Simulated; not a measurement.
# GaO2Cu, a composed functional: a self-consistent calculation at fixed positions

Program: an electronic-structure code (development build), plane waves with its own PAW datasets. The cell is strained, with displaced atoms. It was generated, and needn't be a real material.

## Input

Lengths are in Å, energies in eV and positions fractional. Keys for the starting density, mixing and convergence are left out.

```yaml
crystal:
  lattice:
    - [0.749017, -1.435149, -2.645465]
    - [-0.069723, 1.547177, -2.61346]
    - [5.225537, 1.334725, 2.745309]
  atoms:
    - { symbol: Ga, position: [0.48159, 0.51825, 0.484696], spin: 0.0 }
    - { symbol: O, position: [0.106442, 0.133453, 0.336103], spin: 0.0 }
    - { symbol: O, position: [0.881936, 0.937244, 0.686293], spin: 0.0 }
    - { symbol: Cu, position: [0.985986, 0.040811, 0.012622], spin: 1.0 }
kpoints:
  mp_grid: { grid: [4, 4, 2], shift: [0, 0, 0] }
magnetization:
  spin_polarized: true
scf:
  occupations: { method: fermi_dirac, width: 0.0342 }
hamiltonian:
  pseudopotentials: { kind: paw }
  xc:
    exchange: pbe
    correlation: pbe
    exx: { coeff: 0.244, omega: 0.328 }
basis:
  ecutwfc: 420
```

## Result

The hybrid ran on the mesh above. Its free energy and density were then corrected to a 7×7×3 mesh, by adding the change that a PBE run showed between the two meshes.

- Free energy: -11542.2664 eV per cell, -2885.5666 eV per atom (its zero depends on the PAW datasets)
- Valence electrons: 44
- k-points at the start of the run: 20
- Spin: collinear, with every site's spin moment under 0.01 μB

Electrons near each atom are the smooth valence density's integral over a sphere (radii in Å: Ga 1.40, O 0.95, Cu 1.40). The spheres may overlap, only waves up to 11 Å⁻¹ are summed, and the values aren't ionic charges.

| Atom | Electrons |
|---|---|
| Ga 1 | 12.63 |
| O 2 | 5.82 |
| O 3 | 5.73 |
| Cu 4 | 18.97 |

Long-wave Fourier components of the smooth valence density, as the integral over the cell of the density times exp(-iG·r), in electrons:

| h k l | d, Å | Re | Im |
|---|---|---|---|
| 0 0 1 | 5.702 | 1.03 | -2.03 |
| 0 0 2 | 2.851 | 17.7 | 0.08 |
| 1 0 0 | 2.664 | 11.6 | 0.45 |
| 1 1 -1 | 2.635 | 11.4 | -1.12 |
| 0 1 0 | 2.595 | 11.3 | -3.96 |
| 1 0 -1 | 2.578 | 23.4 | 2.63 |
| 0 1 -1 | 2.553 | 22.4 | -4.24 |
| 1 1 0 | 2.498 | 23.1 | -2.60 |
| 1 1 -2 | 2.299 | 13.5 | -1.27 |
| 1 0 1 | 2.277 | 13.5 | 1.93 |
| 0 1 1 | 2.208 | 13.3 | -2.46 |
| 0 1 -2 | 2.133 | -1.24 | 1.57 |
| 1 0 -2 | 2.125 | -1.95 | 2.39 |
| 1 1 1 | 2.050 | -1.68 | -2.04 |

This state isn't known to be the ground state.
